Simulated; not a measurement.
# S2RbY, revPBE: a self-consistent calculation at fixed positions

Program: an electronic-structure code (development build), plane waves with its own PAW datasets. The cell is a crystal's, with a point defect. It was generated, and needn't be a real material.

## Input

Lengths are in Å, energies in eV and positions fractional. Keys for the starting density, mixing and convergence are left out.

```yaml
crystal:
  lattice:
    - [3.928626, 0.003796, -0.030222]
    - [-1.961026, 3.472699, -0.049255]
    - [-2.020076, 1.016473, 7.417747]
  atoms:
    - { symbol: S, position: [0.414639, 0.472886, 0.505874] }
    - { symbol: Rb, position: [0.962024, 0.982389, 0.994456] }
    - { symbol: S, position: [0.234754, 0.870253, 0.649116] }
    - { symbol: "Y", position: [0.748286, 0.285698, 0.304382] }
kpoints:
  mp_grid: { grid: [5, 5, 3], shift: [0.5, 0.5, 0.5] }
magnetization:
  spin_polarized: false
scf:
  occupations: { method: fermi_dirac }
  lower_state_search: "off"
hamiltonian:
  pseudopotentials: { kind: paw }
  xc: revpbe
basis:
  ecutwfc: 420
```

## Result

- Free energy: -8933.5838 eV per cell, -2233.3960 eV per atom (its zero depends on the PAW datasets)
- Energy extrapolated to zero smearing: -8933.5328 eV per cell
- Valence electrons: 32
- k-points at the start of the run: 38
- Spin: not polarised

Electrons near each atom are the smooth valence density's integral over a sphere (radii in Å: S 1.32, Rb 1.40, Y 1.40). The spheres may overlap, only waves up to 11 Å⁻¹ are summed, and the values aren't ionic charges.

| Atom | Electrons |
|---|---|
| S 1 | 5.46 |
| Rb 2 | 7.55 |
| S 3 | 5.27 |
| Y 4 | 9.01 |

Long-wave Fourier components of the smooth valence density, as the integral over the cell of the density times exp(-iG·r), in electrons:

| h k l | d, Å | Re | Im |
|---|---|---|---|
| 0 0 1 | 7.420 | -3.95 | -4.17 |
| 0 0 2 | 3.710 | 2.42 | 0.94 |
| 0 1 0 | 3.451 | 2.50 | -3.45 |
| 1 -1 -1 | 3.375 | 4.29 | -2.61 |
| 1 0 0 | 3.366 | 2.12 | 2.24 |
| 1 0 -1 | 3.300 | -0.91 | 2.03 |
| 0 1 1 | 3.280 | -0.27 | 4.79 |
| 1 -1 0 | 3.271 | -0.27 | -1.79 |
| 0 1 -1 | 2.997 | 12.4 | -1.21 |
| 1 -1 -2 | 2.905 | 11.5 | 4.25 |
| 1 0 1 | 2.874 | 12.2 | 2.19 |
| 1 0 -2 | 2.755 | 6.95 | -3.47 |
| 1 -1 1 | 2.717 | 4.25 | 4.34 |
| 0 1 2 | 2.690 | 6.13 | 1.31 |

This state isn't known to be the ground state.
